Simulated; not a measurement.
# Pt2H8K4, r2SCAN: a self-consistent calculation at fixed positions

Program: an electronic-structure code (development build), plane waves with its own PAW datasets. The cell is strained, with displaced atoms. It was generated, and needn't be a real material.

## Input

Lengths are in Å, energies in eV and positions fractional. Keys for the starting density, mixing and convergence are left out.

```yaml
crystal:
  lattice:
    - [5.601382, 0.005633, -0.007726]
    - [0.005633, 5.524645, 0.003637]
    - [-0.011191, 0.005268, 8.084524]
  atoms:
    - { symbol: Pt, position: [0.002574, 0.997411, 0.003361] }
    - { symbol: Pt, position: [0.499479, 0.503387, 0.497041] }
    - { symbol: H, position: [0.194642, 0.200193, 0.999971] }
    - { symbol: H, position: [0.30196, 0.701603, 0.497208] }
    - { symbol: H, position: [0.796548, 0.79688, 0.001409] }
    - { symbol: H, position: [0.69528, 0.300324, 0.497766] }
    - { symbol: H, position: [0.999399, 0.000954, 0.195954] }
    - { symbol: H, position: [0.499586, 0.504114, 0.699765] }
    - { symbol: H, position: [0.503533, 0.496182, 0.305812] }
    - { symbol: H, position: [0.995589, 0.000215, 0.801269] }
    - { symbol: K, position: [0.99826, 0.50447, 0.253392] }
    - { symbol: K, position: [0.993769, 0.494662, 0.747264] }
    - { symbol: K, position: [0.495369, 0.009857, 0.25041] }
    - { symbol: K, position: [0.495932, 0.000724, 0.745517] }
kpoints:
  mp_grid: { grid: [3, 3, 3], shift: [0.5, 0.5, 0.0] }
magnetization:
  spin_polarized: false
scf:
  occupations: { method: fermi_dirac, width: 0.0124 }
  lower_state_search: "off"
hamiltonian:
  pseudopotentials: { kind: paw }
  xc: r2scan
basis:
  ecutwfc: 500
```

## Result

- Free energy: -31377.5218 eV per cell, -2241.2516 eV per atom (its zero depends on the PAW datasets)
- Energy extrapolated to zero smearing: -31377.5218 eV per cell
- Valence electrons: 80
- k-points at the start of the run: 14
- Spin: not polarised

Electrons near each atom are the smooth valence density's integral over a sphere (radii in Å: Pt 1.40, H 0.66, K 1.40). The spheres may overlap, only waves up to 11 Å⁻¹ are summed, and the values aren't ionic charges.

| Atom | Electrons |
|---|---|
| Pt 1 | 17.58 |
| Pt 2 | 17.62 |
| H 3 | 0.77 |
| H 4 | 0.78 |
| H 5 | 0.74 |
| H 6 | 0.77 |
| H 7 | 0.77 |
| H 8 | 0.73 |
| H 9 | 0.78 |
| H 10 | 0.73 |
| K 11 | 7.84 |
| K 12 | 7.83 |
| K 13 | 7.84 |
| K 14 | 7.83 |

Long-wave Fourier components of the smooth valence density, as its integral over the cell times exp(-iG·r), in electrons:

| h k l | d, Å | Re | Im |
|---|---|---|---|
| 0 0 1 | 8.085 | -0.55 | -0.69 |
| 1 0 0 | 5.601 | -0.03 | -0.28 |
| 0 1 0 | 5.525 | -0.02 | 0.08 |
| 1 0 -1 | 4.610 | 31.5 | -0.12 |
| 1 0 1 | 4.598 | 31.1 | -0.20 |
| 0 1 1 | 4.564 | 31.2 | -0.09 |
| 0 1 -1 | 4.559 | 31.2 | -0.04 |
| 0 0 2 | 4.042 | 2.65 | -0.28 |
| 1 1 0 | 3.937 | 5.76 | -0.57 |
| 1 -1 0 | 3.929 | 5.77 | -1.10 |
| 1 1 -1 | 3.541 | -3.46 | 0.65 |
| 1 1 1 | 3.538 | -1.81 | -0.29 |
| 1 -1 -1 | 3.538 | 4.01 | -0.15 |
| 1 -1 1 | 3.530 | 2.79 | -1.11 |

This state isn't known to be the ground state.
